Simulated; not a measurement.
# NC2H5, a composed functional: a self-consistent calculation at fixed positions

Program: an electronic-structure code (development build), plane waves with its own PAW datasets. The system is an isolated atom, molecule or cluster in a periodic box.

## Input

Lengths are in Å, energies in eV and positions fractional. Keys for the starting density, mixing and convergence are left out.

```yaml
crystal:
  lattice:
    - [12.425843, 0.0, 0.0]
    - [0.0, 11.593467, 0.0]
    - [0.0, 0.0, 11.645666]
  atoms:
    - { symbol: "N", position: [0.418478259, 0.598517349, 0.546166763] }
    - { symbol: C, position: [0.51586874, 0.566262759, 0.549622066] }
    - { symbol: C, position: [0.556489487, 0.466320136, 0.476734353] }
    - { symbol: H, position: [0.367279237, 0.567865129, 0.490719967] }
    - { symbol: H, position: [0.578065309, 0.606351215, 0.608115667] }
    - { symbol: H, position: [0.50510035, 0.393648785, 0.492815674] }
    - { symbol: H, position: [0.632720763, 0.440223222, 0.503300816] }
    - { symbol: H, position: [0.548977611, 0.485067555, 0.391884333] }
kpoints:
  mp_grid: { grid: [1, 1, 1], shift: [0.0, 0.0, 0.0] }
magnetization:
  spin_polarized: false
scf:
  occupations: { method: fixed }
  lower_state_search: "off"
hamiltonian:
  pseudopotentials: { kind: paw }
  xc: { exchange: r2scan, correlation: pbe }
basis:
  ecutwfc: 500
```

## Result

- Free energy: -968.5152 eV per cell, -121.0644 eV per atom (its zero depends on the PAW datasets)
- Valence electrons: 18
- k-points at the start of the run: 1
- Spin: not polarised

Electrons near each atom are the smooth valence density's integral over a sphere (radii in Å: N 1.02, C 1.06, H 0.66). The spheres may overlap, only waves up to 11 Å⁻¹ are summed, and the values aren't ionic charges.

| Atom | Electrons |
|---|---|
| N 1 | 5.48 |
| C 2 | 4.77 |
| C 3 | 4.83 |
| H 4 | 1.05 |
| H 5 | 0.84 |
| H 6 | 0.90 |
| H 7 | 0.95 |
| H 8 | 0.98 |

Long-wave Fourier components of the smooth valence density, as its integral over the cell times exp(-iG·r), in electrons:

| h k l | d, Å | Re | Im |
|---|---|---|---|
| 1 0 0 | 12.426 | -15.8 | 0.01 |
| 0 0 1 | 11.646 | -16.6 | 2.04 |
| 0 1 0 | 11.594 | -15.4 | 3.65 |
| 1 0 1 | 8.497 | 15.3 | -1.72 |
| 1 0 -1 | 8.497 | 13.8 | 1.83 |
| 1 1 0 | 8.477 | 15.5 | -3.49 |
| 1 -1 0 | 8.477 | 11.7 | 2.80 |
| 0 1 1 | 8.216 | 12.4 | -4.72 |
| 0 1 -1 | 8.216 | 16.1 | -1.74 |
| 1 1 1 | 6.854 | -13.3 | 4.53 |
| 1 1 -1 | 6.854 | -15.4 | 1.57 |
| 1 -1 1 | 6.854 | -13.0 | -1.38 |
| 1 -1 -1 | 6.854 | -8.45 | -3.64 |
| 2 0 0 | 6.213 | 10.5 | -0.26 |

This state isn't known to be the ground state.
